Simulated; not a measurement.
# V2Ge2Cd2, PBE with spin-orbit coupling: a self-consistent calculation at fixed positions

Program: an electronic-structure code (development build), plane waves with its own PAW datasets. The cell is a known structure type with other elements put in, at an estimated volume. It was generated, and needn't be a real material.

## Input

Lengths are in Å, energies in eV and positions fractional. Keys for the starting density, mixing and convergence are left out.

```yaml
crystal:
  lattice:
    - [4.183526, 0.0, 0.0]
    - [-2.091763, 3.623044, 0.0]
    - [0.0, 0.0, 8.367052]
  atoms:
    - { symbol: V, position: [0.0, 0.0, 0.0] }
    - { symbol: V, position: [0.0, 0.0, 0.5] }
    - { symbol: Ge, position: [0.3333, 0.6667, 0.75] }
    - { symbol: Ge, position: [0.6666, 0.3333, 0.25] }
    - { symbol: Cd, position: [0.3333, 0.6667, 0.25] }
    - { symbol: Cd, position: [0.6666, 0.3333, 0.75] }
kpoints:
  mp_grid: { grid: [5, 5, 2], shift: [0.0, 0.0, 0.0] }
magnetization:
  noncollinear: true
  spin_orbit: true
scf:
  occupations: { method: fermi_dirac, width: 0.0122 }
hamiltonian:
  pseudopotentials: { kind: paw_fr }
  xc: pbe
basis:
  ecutwfc: 420
```

## Result

- Free energy: -30923.2729 eV per cell, -5153.8788 eV per atom (its zero depends on the PAW datasets)
- Energy extrapolated to zero smearing: -30923.2704 eV per cell
- Valence electrons: 94
- k-points at the start of the run: 18
- Spin: spinor wavefunctions, with every site's spin moment under 0.01 μB

Electrons near each atom are the smooth valence density's integral over a sphere (radii in Å: V 1.40, Ge 1.40, Cd 1.40). The spheres may overlap, only waves up to 11 Å⁻¹ are summed, and the values aren't ionic charges.

| Atom | Electrons |
|---|---|
| V 1 | 11.54 |
| V 2 | 11.54 |
| Ge 3 | 13.20 |
| Ge 4 | 13.20 |
| Cd 5 | 19.13 |
| Cd 6 | 19.13 |

Long-wave Fourier components of the smooth valence density, as its integral over the cell times exp(-iG·r), in electrons:

| h k l | d, Å | Re | Im |
|---|---|---|---|
| 0 0 2 | 4.184 | -34.5 | 0.00 |
| 0 1 0 | 3.623 | -7.08 | 0.00 |
| 1 0 0 | 3.623 | -7.10 | -0.01 |
| 1 -1 0 | 3.623 | -7.10 | -0.01 |
| 0 1 1 | 3.325 | 7.12 | 0.00 |
| 0 1 -1 | 3.325 | -7.12 | 0.00 |
| 1 0 1 | 3.325 | -7.11 | 0.00 |
| 1 0 -1 | 3.325 | 7.11 | 0.00 |
| 1 -1 1 | 3.325 | 7.11 | 0.00 |
| 1 -1 -1 | 3.325 | -7.11 | 0.00 |
| 0 1 2 | 2.739 | 37.1 | 0.00 |
| 0 1 -2 | 2.739 | 37.1 | 0.00 |
| 1 0 2 | 2.739 | 37.1 | 0.01 |
| 1 0 -2 | 2.739 | 37.1 | 0.01 |

A later search on this cell and these settings reached a state 221 meV per atom lower, so the state above isn't the ground state.
